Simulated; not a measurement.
# Cu8BaAs3, r2SCAN +U: a self-consistent calculation at fixed positions

Program: an electronic-structure code (development build), plane waves with its own PAW datasets. The cell is a crystal's, with a point defect. It was generated, and needn't be a real material.

## Input

Lengths are in Å, energies in eV and positions fractional. Keys for the starting density, mixing and convergence are left out.

```yaml
crystal:
  lattice:
    - [-0.02004, -0.067766, 4.013155]
    - [5.147121, -5.146335, 2.069438]
    - [5.025447, 5.004622, -2.122225]
  atoms:
    - { symbol: Cu, position: [0.381659, 0.648111, 0.397152] }
    - { symbol: Cu, position: [0.012883, 0.622982, 0.651944] }
    - { symbol: Cu, position: [0.653514, 0.36495, 0.6273] }
    - { symbol: Cu, position: [0.957401, 0.401657, 0.347082] }
    - { symbol: Cu, position: [0.734454, 0.528644, 0.878305] }
    - { symbol: Cu, position: [0.20224, 0.116527, 0.531447] }
    - { symbol: Cu, position: [0.343986, 0.464025, 0.110752] }
    - { symbol: Cu, position: [0.763715, 0.87635, 0.436851] }
    - { symbol: Ba, position: [0.008877, 0.995829, 0.991027] }
    - { symbol: As, position: [0.415175, 0.81023, 0.679264] }
    - { symbol: As, position: [0.253238, 0.311322, 0.808798] }
    - { symbol: As, position: [0.59643, 0.166578, 0.314137] }
kpoints:
  mp_grid: { grid: [5, 3, 3], shift: [0.0, 0.5, 0.5] }
magnetization:
  spin_polarized: false
scf:
  occupations: { method: fermi_dirac }
  lower_state_search: "off"
hamiltonian:
  pseudopotentials: { kind: paw }
  xc: r2scan
  hubbard: { projectors: atomic, sites: [{ species: Cu, l: d, u_eff: 1.57 }] }
basis:
  ecutwfc: 500
```

## Result

- Free energy: -73608.0402 eV per cell, -6134.0034 eV per atom (its zero depends on the PAW datasets)
- Energy extrapolated to zero smearing: -73607.9894 eV per cell
- Valence electrons: 207
- k-points at the start of the run: 23
- Spin: not polarised

Electrons near each atom are the smooth valence density's integral over a sphere (radii in Å: Cu 1.40, Ba 1.40, As 1.40). The spheres may overlap, only waves up to 11 Å⁻¹ are summed, and the values aren't ionic charges.

| Atom | Electrons |
|---|---|
| Cu 1 | 18.64 |
| Cu 2 | 18.84 |
| Cu 3 | 18.90 |
| Cu 4 | 18.47 |
| Cu 5 | 18.78 |
| Cu 6 | 18.74 |
| Cu 7 | 18.56 |
| Cu 8 | 18.66 |
| Ba 9 | 7.36 |
| As 10 | 14.40 |
| As 11 | 14.40 |
| As 12 | 14.29 |

Eigenvalues of the Hubbard occupation matrices (for one spin):

- Cu 1 3d: 0.97 0.99 0.99 0.99 1.00
- Cu 2 3d: 0.98 0.98 0.99 0.99 0.99
- Cu 3 3d: 0.97 0.98 0.99 0.99 0.99
- Cu 4 3d: 0.97 0.99 0.99 0.99 0.99
- Cu 5 3d: 0.98 0.98 0.99 0.99 0.99
- Cu 6 3d: 0.97 0.98 0.99 0.99 0.99
- Cu 7 3d: 0.97 0.99 0.99 0.99 1.00
- Cu 8 3d: 0.98 0.99 0.99 0.99 1.00

Long-wave Fourier components of the smooth valence density, as its integral over the cell times exp(-iG·r), in electrons:

| h k l | d, Å | Re | Im |
|---|---|---|---|
| 0 1 0 | 7.261 | -44.5 | -8.90 |
| 0 0 1 | 7.058 | -53.5 | 12.5 |
| 0 1 1 | 5.085 | -25.5 | -18.2 |
| 0 1 -1 | 5.038 | -9.50 | 0.65 |
| 1 1 -1 | 3.772 | -16.8 | 17.6 |
| 1 0 -1 | 3.745 | -3.78 | -10.8 |
| 1 1 0 | 3.717 | -4.66 | -3.86 |
| 1 0 0 | 3.683 | -8.63 | -2.39 |
| 0 2 0 | 3.630 | 12.6 | 6.97 |
| 0 0 2 | 3.529 | 3.36 | 12.1 |
| 0 2 1 | 3.241 | 26.1 | -3.22 |
| 0 2 -1 | 3.216 | 27.5 | 17.1 |
| 0 1 2 | 3.186 | 19.2 | 9.65 |
| 0 1 -2 | 3.163 | 22.1 | 6.61 |

This state isn't known to be the ground state.
